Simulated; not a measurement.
# Ge2BZn2, PBE: a self-consistent calculation at fixed positions

Program: an electronic-structure code (development build), plane waves with its own PAW datasets. The cell is a known structure type with other elements put in, then strained and with its atoms displaced. It was generated, and needn't be a real material.

## Input

Lengths are in Å, energies in eV and positions fractional. Keys for the starting density, mixing and convergence are left out.

```yaml
crystal:
  lattice:
    - [0.003748, 3.851817, 0.024558]
    - [3.844408, 0.003748, 0.024233]
    - [1.892852, 1.896137, -4.980262]
  atoms:
    - { symbol: Ge, position: [0.392246, 0.356916, 0.259686] }
    - { symbol: Ge, position: [0.629176, 0.643693, 0.795228] }
    - { symbol: B, position: [0.900953, 0.985229, 0.021088] }
    - { symbol: Zn, position: [0.75274, 0.307912, 0.473383] }
    - { symbol: Zn, position: [0.17371, 0.734597, 0.465291] }
kpoints:
  mp_grid: { grid: [5, 5, 4], shift: [0.5, 0.5, 0.0] }
magnetization:
  spin_polarized: false
scf:
  occupations: { method: cold, width: 0.0373 }
  lower_state_search: "off"
hamiltonian:
  pseudopotentials: { kind: paw }
  xc: pbe
basis:
  ecutwfc: 420
```

## Result

- Free energy: -15377.2341 eV per cell, -3075.4468 eV per atom (its zero depends on the PAW datasets)
- Energy extrapolated to zero smearing: -15377.2339 eV per cell
- Valence electrons: 55
- k-points at the start of the run: 51
- Spin: not polarised

Electrons near each atom are the smooth valence density's integral over a sphere (radii in Å: Ge 1.40, B 1.15, Zn 1.40). The spheres may overlap, only waves up to 11 Å⁻¹ are summed, and the values aren't ionic charges.

| Atom | Electrons |
|---|---|
| Ge 1 | 13.75 |
| Ge 2 | 13.19 |
| B 3 | 2.14 |
| Zn 4 | 12.00 |
| Zn 5 | 11.97 |

Long-wave Fourier components of the smooth valence density, as its integral over the cell times exp(-iG·r), in electrons:

| h k l | d, Å | Re | Im |
|---|---|---|---|
| 0 0 1 | 5.004 | -15.5 | -4.72 |
| 1 0 0 | 3.610 | -9.83 | 3.00 |
| 0 1 0 | 3.604 | -15.7 | 0.69 |
| 1 0 1 | 3.579 | -18.6 | 2.51 |
| 0 1 1 | 3.574 | -11.4 | 3.36 |
| 1 1 1 | 2.723 | 4.96 | -7.76 |
| 1 -1 0 | 2.718 | 4.04 | -6.37 |
| 1 0 -1 | 2.538 | 7.56 | 1.47 |
| 0 1 -1 | 2.535 | 16.0 | 1.27 |
| 1 0 2 | 2.506 | 13.4 | -1.13 |
| 0 1 2 | 2.504 | 3.81 | -3.73 |
| 0 0 2 | 2.502 | -1.15 | 11.2 |
| 1 1 0 | 2.410 | 12.2 | 1.88 |
| 1 -1 -1 | 2.389 | 19.3 | 3.44 |

This state isn't known to be the ground state.
